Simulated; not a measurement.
# GeAuNb, r2SCAN: a self-consistent calculation at fixed positions

Program: an electronic-structure code (development build), plane waves with its own PAW datasets. The cell is a known structure type with other elements put in, then strained and with its atoms displaced. It was generated, and needn't be a real material.

## Input

Lengths are in Å, energies in eV and positions fractional. Keys for the starting density, mixing and convergence are left out.

```yaml
crystal:
  lattice:
    - [-0.05494, 3.00768, 2.957809]
    - [2.949101, -0.038544, 2.941414]
    - [2.960858, 3.003041, -0.050301]
  atoms:
    - { symbol: Ge, position: [0.997736, 0.053955, 0.972114] }
    - { symbol: Au, position: [0.293656, 0.234264, 0.213717] }
    - { symbol: Nb, position: [0.484953, 0.505433, 0.549422] }
kpoints:
  mp_grid: { grid: [5, 5, 5], shift: [0.0, 0.0, 0.5] }
magnetization:
  spin_polarized: false
scf:
  occupations: { method: fermi_dirac, width: 0.0345 }
  lower_state_search: "off"
hamiltonian:
  pseudopotentials: { kind: paw }
  xc: r2scan
basis:
  ecutwfc: 500
```

## Result

- Free energy: -22027.8440 eV per cell, -7342.6147 eV per atom (its zero depends on the PAW datasets)
- Energy extrapolated to zero smearing: -22027.8347 eV per cell
- Valence electrons: 46
- k-points at the start of the run: 63
- Spin: not polarised

Electrons near each atom are the smooth valence density's integral over a sphere (radii in Å: Ge 1.40, Au 1.40, Nb 1.40). The spheres may overlap, only waves up to 11 Å⁻¹ are summed, and the values aren't ionic charges.

| Atom | Electrons |
|---|---|
| Ge 1 | 13.33 |
| Au 2 | 18.54 |
| Nb 3 | 11.58 |

Long-wave Fourier components of the smooth valence density, as its integral over the cell times exp(-iG·r), in electrons:

| h k l | d, Å | Re | Im |
|---|---|---|---|
| 1 0 0 | 3.486 | -0.91 | -13.2 |
| 0 0 1 | 3.479 | 5.80 | -8.46 |
| 0 1 0 | 3.460 | 3.32 | -16.2 |
| 1 1 1 | 3.401 | 2.11 | 13.3 |
| 1 0 1 | 3.024 | 4.44 | 0.90 |
| 0 1 1 | 2.982 | 4.83 | -7.62 |
| 1 1 0 | 2.974 | 4.38 | -0.61 |
| 1 -1 0 | 2.139 | 18.6 | 0.33 |
| 0 1 -1 | 2.133 | 18.4 | -3.62 |
| 1 0 -1 | 2.130 | 18.2 | -3.37 |
| 2 1 1 | 2.108 | 19.1 | -3.35 |
| 1 1 2 | 2.108 | 18.4 | 0.17 |
| 1 2 1 | 2.082 | 17.9 | -3.51 |
| 1 -1 1 | 1.828 | 1.94 | -1.84 |

This state isn't known to be the ground state.
